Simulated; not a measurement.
# Pt, r2SCAN: a self-consistent calculation at fixed positions

Program: an electronic-structure code (development build), plane waves with its own PAW datasets. The cell is a known structure type with other elements put in, at an estimated volume. It was generated, and needn't be a real material.

## Input

Lengths are in Å, energies in eV and positions fractional. Keys for the starting density, mixing and convergence are left out.

```yaml
crystal:
  lattice:
    - [0.0, 1.999756, 1.999756]
    - [1.999756, 0.0, 1.999756]
    - [1.999756, 1.999756, 0.0]
  atoms:
    - { symbol: Pt, position: [0.0, 0.0, 0.0] }
kpoints:
  mp_grid: { grid: [8, 8, 8], shift: [0.0, 0.0, 0.0] }
magnetization:
  spin_polarized: false
scf:
  occupations: { method: fermi_dirac, width: 0.0119 }
  lower_state_search: "off"
hamiltonian:
  pseudopotentials: { kind: paw }
  xc: r2scan
basis:
  ecutwfc: 500
```

## Result

- Free energy: -12536.7378 eV per cell, -12536.7378 eV per atom (its zero depends on the PAW datasets)
- Energy extrapolated to zero smearing: -12536.7372 eV per cell
- Valence electrons: 18
- k-points at the start of the run: 29
- Spin: not polarised

Electrons near each atom are the smooth valence density's integral over a sphere (radii in Å: Pt 1.40). The spheres may overlap, only waves up to 11 Å⁻¹ are summed, and the values aren't ionic charges.

| Atom | Electrons |
|---|---|
| Pt 1 | 16.96 |

Long-wave Fourier components of the smooth valence density, as its integral over the cell times exp(-iG·r), in electrons:

| h k l | d, Å | Re | Im |
|---|---|---|---|
| 0 0 1 | 2.309 | 7.99 | 0.00 |
| 0 1 0 | 2.309 | 7.99 | 0.00 |
| 1 0 0 | 2.309 | 7.99 | 0.00 |
| 1 1 1 | 2.309 | 7.99 | 0.00 |
| 0 1 1 | 2.000 | 6.38 | 0.00 |
| 1 0 1 | 2.000 | 6.38 | 0.00 |
| 1 1 0 | 2.000 | 6.38 | 0.00 |
| 0 1 -1 | 1.414 | 2.80 | 0.00 |
| 1 0 -1 | 1.414 | 2.80 | 0.00 |
| 1 1 2 | 1.414 | 2.80 | 0.00 |
| 1 2 1 | 1.414 | 2.80 | 0.00 |
| 1 -1 0 | 1.414 | 2.80 | 0.00 |
| 2 1 1 | 1.414 | 2.80 | 0.00 |
| 0 1 2 | 1.206 | 1.52 | 0.00 |

This state isn't known to be the ground state.
